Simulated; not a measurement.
# NaWO3, r2SCAN: a self-consistent calculation at fixed positions

Program: an electronic-structure code (development build), plane waves with its own PAW datasets. The cell is a slab in vacuum. It was generated, and needn't be a real material.

## Input

Lengths are in Å, energies in eV and positions fractional. Keys for the starting density, mixing and convergence are left out.

```yaml
crystal:
  lattice:
    - [3.972755, 0.0, 0.0]
    - [0.121852, 3.904294, 0.0]
    - [0.0, 0.0, 13.737906]
  atoms:
    - { symbol: Na, position: [0.026649, 0.993816, 0.065225] }
    - { symbol: W, position: [0.564188, 0.477411, 0.209931] }
    - { symbol: O, position: [0.517743, 0.492585, 0.069868] }
    - { symbol: O, position: [0.052606, 0.50076, 0.211685] }
    - { symbol: O, position: [0.544597, 0.966157, 0.213071] }
kpoints:
  mp_grid: { grid: [5, 5, 1], shift: [0.0, 0.5, 0.0] }
magnetization:
  spin_polarized: false
scf:
  occupations: { method: fermi_dirac, width: 0.0267 }
  lower_state_search: "off"
hamiltonian:
  pseudopotentials: { kind: paw }
  xc: r2scan
basis:
  ecutwfc: 500
```

## Result

- Free energy: -13592.3924 eV per cell, -2718.4785 eV per atom (its zero depends on the PAW datasets)
- Energy extrapolated to zero smearing: -13592.3868 eV per cell
- Valence electrons: 41
- k-points at the start of the run: 13
- Spin: not polarised

Electrons near each atom are the smooth valence density's integral over a sphere (radii in Å: Na 1.40, W 1.40, O 0.95). The spheres may overlap, only waves up to 11 Å⁻¹ are summed, and the values aren't ionic charges.

| Atom | Electrons |
|---|---|
| Na 1 | 8.13 |
| W 2 | 12.89 |
| O 3 | 5.61 |
| O 4 | 5.74 |
| O 5 | 5.78 |

Long-wave Fourier components of the smooth valence density, as its integral over the cell times exp(-iG·r), in electrons:

| h k l | d, Å | Re | Im |
|---|---|---|---|
| 0 0 1 | 13.738 | 19.6 | -30.7 |
| 0 0 2 | 6.869 | -11.4 | -21.6 |
| 0 0 3 | 4.579 | -10.1 | 3.03 |
| 1 0 0 | 3.971 | -6.43 | 2.66 |
| 0 1 0 | 3.904 | -6.94 | -0.11 |
| 1 0 1 | 3.815 | 2.63 | 7.47 |
| 1 0 -1 | 3.815 | -3.07 | -6.93 |
| 0 1 1 | 3.756 | -0.49 | 7.66 |
| 0 1 -1 | 3.756 | -0.28 | -7.74 |
| 1 0 2 | 3.438 | 9.16 | -0.67 |
| 1 0 -2 | 3.438 | 7.07 | -5.33 |
| 0 0 4 | 3.434 | 8.71 | 2.96 |
| 0 1 2 | 3.394 | 8.47 | 2.77 |
| 0 1 -2 | 3.394 | 8.63 | -2.61 |

This state isn't known to be the ground state.
